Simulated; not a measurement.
# PdBi2I6, r2SCAN: a self-consistent calculation at fixed positions

Program: an electronic-structure code (development build), plane waves with its own PAW datasets. The cell is a known structure type with other elements put in, at an estimated volume. It was generated, and needn't be a real material.

## Input

Lengths are in Å, energies in eV and positions fractional. Keys for the starting density, mixing and convergence are left out.

```yaml
crystal:
  lattice:
    - [0.0, 5.505626, 5.505626]
    - [5.505626, 0.0, 5.505626]
    - [5.505626, 5.505626, 0.0]
  atoms:
    - { symbol: Pd, position: [0.0, 0.0, 0.0] }
    - { symbol: Bi, position: [0.25, 0.25, 0.25] }
    - { symbol: Bi, position: [0.75, 0.75, 0.75] }
    - { symbol: I, position: [0.76201, 0.23799, 0.23799] }
    - { symbol: I, position: [0.23799, 0.76201, 0.23799] }
    - { symbol: I, position: [0.23799, 0.76201, 0.76201] }
    - { symbol: I, position: [0.76201, 0.23799, 0.76201] }
    - { symbol: I, position: [0.23799, 0.23799, 0.76201] }
    - { symbol: I, position: [0.76201, 0.76201, 0.23799] }
kpoints:
  mp_grid: { grid: [3, 3, 3], shift: [0.0, 0.0, 0.0] }
magnetization:
  spin_polarized: false
scf:
  occupations: { method: fermi_dirac, width: 0.014 }
  lower_state_search: "off"
hamiltonian:
  pseudopotentials: { kind: paw }
  xc: r2scan
total_charge: -2
basis:
  ecutwfc: 500
```

## Result

- Free energy: -76959.1451 eV per cell, -8551.0161 eV per atom (its zero depends on the PAW datasets)
- Energy extrapolated to zero smearing: -76959.1398 eV per cell
- Valence electrons: 152
- k-points at the start of the run: 4
- Spin: not polarised

Electrons near each atom are the smooth valence density's integral over a sphere (radii in Å: Pd 1.40, Bi 1.40, I 1.40). The spheres may overlap, only waves up to 11 Å⁻¹ are summed, and the values aren't ionic charges.

| Atom | Electrons |
|---|---|
| Pd 1 | 17.59 |
| Bi 2 | 12.67 |
| Bi 3 | 12.67 |
| I 4 | 15.13 |
| I 5 | 15.13 |
| I 6 | 15.13 |
| I 7 | 15.13 |
| I 8 | 15.13 |
| I 9 | 15.13 |

Long-wave Fourier components of the smooth valence density, as its integral over the cell times exp(-iG·r), in electrons:

| h k l | d, Å | Re | Im |
|---|---|---|---|
| 1 1 1 | 6.357 | 22.9 | 0.00 |
| 0 1 0 | 6.357 | 22.9 | 0.00 |
| 1 0 0 | 6.357 | 22.9 | 0.00 |
| 0 0 1 | 6.357 | 22.9 | 0.00 |
| 0 1 1 | 5.506 | 20.4 | 0.00 |
| 1 0 1 | 5.506 | 20.4 | 0.00 |
| 1 1 0 | 5.506 | 20.4 | 0.00 |
| 1 1 2 | 3.893 | 9.45 | 0.00 |
| 1 -1 0 | 3.893 | 9.45 | 0.00 |
| 0 1 -1 | 3.893 | 9.45 | 0.00 |
| 1 0 -1 | 3.893 | 9.45 | 0.00 |
| 1 2 1 | 3.893 | 9.45 | 0.00 |
| 2 1 1 | 3.893 | 9.45 | 0.00 |
| 0 2 1 | 3.320 | 10.9 | 0.00 |

This state isn't known to be the ground state.
